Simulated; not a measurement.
# Fe2Mn, PBE: a self-consistent calculation at fixed positions

Program: an electronic-structure code (development build), plane waves with its own PAW datasets. The cell is a known structure type with other elements put in, at an estimated volume. It was generated, and needn't be a real material.

## Input

Lengths are in Å, energies in eV and positions fractional. Keys for the starting density, mixing and convergence are left out.

```yaml
crystal:
  lattice:
    - [2.65738505, 0.0, 0.0]
    - [-1.32869253, 2.30136296, 0.0]
    - [0.0, 0.0, 6.50910525]
  atoms:
    - { symbol: Fe, position: [0.0, 0.0, 0.0], spin: 3.68, spin_axis: [0.0, 0.0, 1.0] }
    - { symbol: Fe, position: [0.333333333, 0.666666667, 0.333333333], spin: 3.68, spin_axis: [0.86603, 0.0, -0.5] }
    - { symbol: Mn, position: [0.666666667, 0.333333333, 0.666666667], spin: 4.14, spin_axis: [-0.86603, 0.0, -0.5] }
kpoints:
  mp_grid: { grid: [8, 8, 3], shift: [0.0, 0.0, 0.0] }
magnetization:
  noncollinear: true
  spin_orbit: false
scf:
  occupations: { method: gaussian, width: 0.0426 }
hamiltonian:
  pseudopotentials: { kind: paw }
  xc: pbe
basis:
  ecutwfc: 420
```

## Result

The moments were held by a constraint that the input above leaves out: spin_locking {"lock_directions": true}.

- Free energy: -12858.9050 eV per cell, -4286.3017 eV per atom (its zero depends on the PAW datasets)
- Energy extrapolated to zero smearing: -12858.9033 eV per cell
- Valence electrons: 47
- k-points at the start of the run: 25
- Spin: spinor wavefunctions
- Total spin moment of the cell: about (-0.3, 0.0, -0.2) μB

Electrons near each atom are the smooth valence density's integral over a sphere (radii in Å: Fe 1.40, Mn 1.40). The spheres may overlap, only waves up to 11 Å⁻¹ are summed, and the values aren't ionic charges. The spin moments are the program's own, under a smooth weight round each atom that overlaps its neighbours', so an atom can show some of a neighbour's spin and they needn't add up to the total.

| Atom | Electrons | Spin moment (x, y, z), μB |
|---|---|---|
| Fe 1 | 15.63 | -0.01, 0.00, 2.23 |
| Fe 2 | 15.63 | 1.93, 0.00, -1.12 |
| Mn 3 | 14.55 | -2.13, 0.00, -1.23 |

Long-wave Fourier components of the smooth valence density, as its integral over the cell times exp(-iG·r), in electrons:

| h k l | d, Å | Re | Im |
|---|---|---|---|
| 0 0 1 | 6.509 | 0.51 | -0.89 |
| 0 0 2 | 3.255 | 0.52 | 0.91 |
| 0 1 0 | 2.301 | 0.48 | 0.83 |
| 1 0 0 | 2.301 | 0.48 | -0.83 |
| 1 -1 0 | 2.301 | 0.48 | 0.83 |
| 0 1 1 | 2.170 | 26.0 | 0.00 |
| 0 1 -1 | 2.170 | 0.47 | -0.81 |
| 1 0 1 | 2.170 | 0.47 | 0.81 |
| 1 0 -1 | 2.170 | 26.0 | 0.00 |
| 1 -1 1 | 2.170 | 26.0 | 0.00 |
| 1 -1 -1 | 2.170 | 0.47 | -0.81 |
| 0 0 3 | 2.170 | 26.1 | 0.00 |
| 0 1 2 | 1.879 | 0.42 | -0.73 |
| 0 1 -2 | 1.879 | 22.7 | 0.00 |
